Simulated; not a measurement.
# CdCl2LuB2Co3, r2SCAN: a self-consistent calculation at fixed positions

Program: an electronic-structure code (development build), plane waves with its own PAW datasets. The cell is a stack of two films. It was generated, and needn't be a real material.

## Input

Lengths are in Å, energies in eV and positions fractional. Keys for the starting density, mixing and convergence are left out.

```yaml
crystal:
  lattice:
    - [5.643501, -0.004605, 0.001549]
    - [-0.602765, 3.380937, 0.001393]
    - [0.002236, 0.003755, 8.143099]
  atoms:
    - { symbol: Cd, position: [0.225441, 0.299419, 0.073895] }
    - { symbol: Cl, position: [0.017591, 0.15609, 0.421538] }
    - { symbol: Cl, position: [0.451072, 0.918547, 0.179512] }
    - { symbol: Lu, position: [0.209178, 0.638622, 0.616495] }
    - { symbol: B, position: [0.689642, 0.702475, 0.756617] }
    - { symbol: B, position: [0.190206, 0.664877, 0.889258] }
    - { symbol: Co, position: [0.977426, 0.202116, 0.834316], spin: 3.0 }
    - { symbol: Co, position: [0.401009, 0.178162, 0.828603], spin: 3.0 }
    - { symbol: Co, position: [0.648447, 0.152287, 0.612387], spin: 3.0 }
kpoints:
  mp_grid: { grid: [3, 5, 3], shift: [0.0, 0.5, 0.5] }
magnetization:
  spin_polarized: true
scf:
  occupations: { method: cold, width: 0.2912 }
hamiltonian:
  pseudopotentials: { kind: paw }
  xc: r2scan
basis:
  ecutwfc: 500
```

## Result

- Free energy: -40884.7209 eV per cell, -4542.7468 eV per atom (its zero depends on the PAW datasets)
- Energy extrapolated to zero smearing: -40884.7351 eV per cell
- Valence electrons: 116
- k-points at the start of the run: 23
- Spin: collinear
- Total spin moment of the cell: about 3.0 μB

Electrons near each atom are the smooth valence density's integral over a sphere (radii in Å: Cd 1.40, Cl 1.28, Lu 1.40, B 1.15, Co 1.39). The spheres may overlap, only waves up to 11 Å⁻¹ are summed, and the values aren't ionic charges. The spin moments are the program's own, from other spheres that don't overlap.

| Atom | Electrons | Spin moment, μB |
|---|---|---|
| Cd 1 | 19.43 | 0.00 |
| Cl 2 | 6.34 | 0.00 |
| Cl 3 | 6.44 | 0.00 |
| Lu 4 | 23.27 | -0.03 |
| B 5 | 2.62 | -0.05 |
| B 6 | 3.31 | -0.06 |
| Co 7 | 17.10 | 0.97 |
| Co 8 | 17.28 | 0.63 |
| Co 9 | 16.72 | 1.47 |

Long-wave Fourier components of the smooth valence density, as its integral over the cell times exp(-iG·r), in electrons:

| h k l | d, Å | Re | Im |
|---|---|---|---|
| 0 0 1 | 8.143 | 2.25 | 41.8 |
| 1 0 0 | 5.555 | 1.99 | -35.3 |
| 1 0 1 | 4.590 | 2.66 | -12.8 |
| 1 0 -1 | 4.588 | -1.33 | -13.8 |
| 0 0 2 | 4.072 | -3.27 | -19.8 |
| 0 1 0 | 3.380 | 5.65 | -33.7 |
| 1 0 2 | 3.285 | -7.11 | 4.34 |
| 1 0 -2 | 3.283 | 17.9 | -17.1 |
| 1 -1 0 | 3.144 | -13.5 | 17.5 |
| 0 1 1 | 3.123 | 13.4 | -18.4 |
| 0 1 -1 | 3.121 | -8.21 | -23.5 |
| 1 -1 -1 | 2.934 | 29.3 | 16.3 |
| 1 -1 1 | 2.933 | 28.7 | -18.9 |
| 2 0 0 | 2.777 | -10.6 | -9.21 |

This state isn't known to be the ground state.
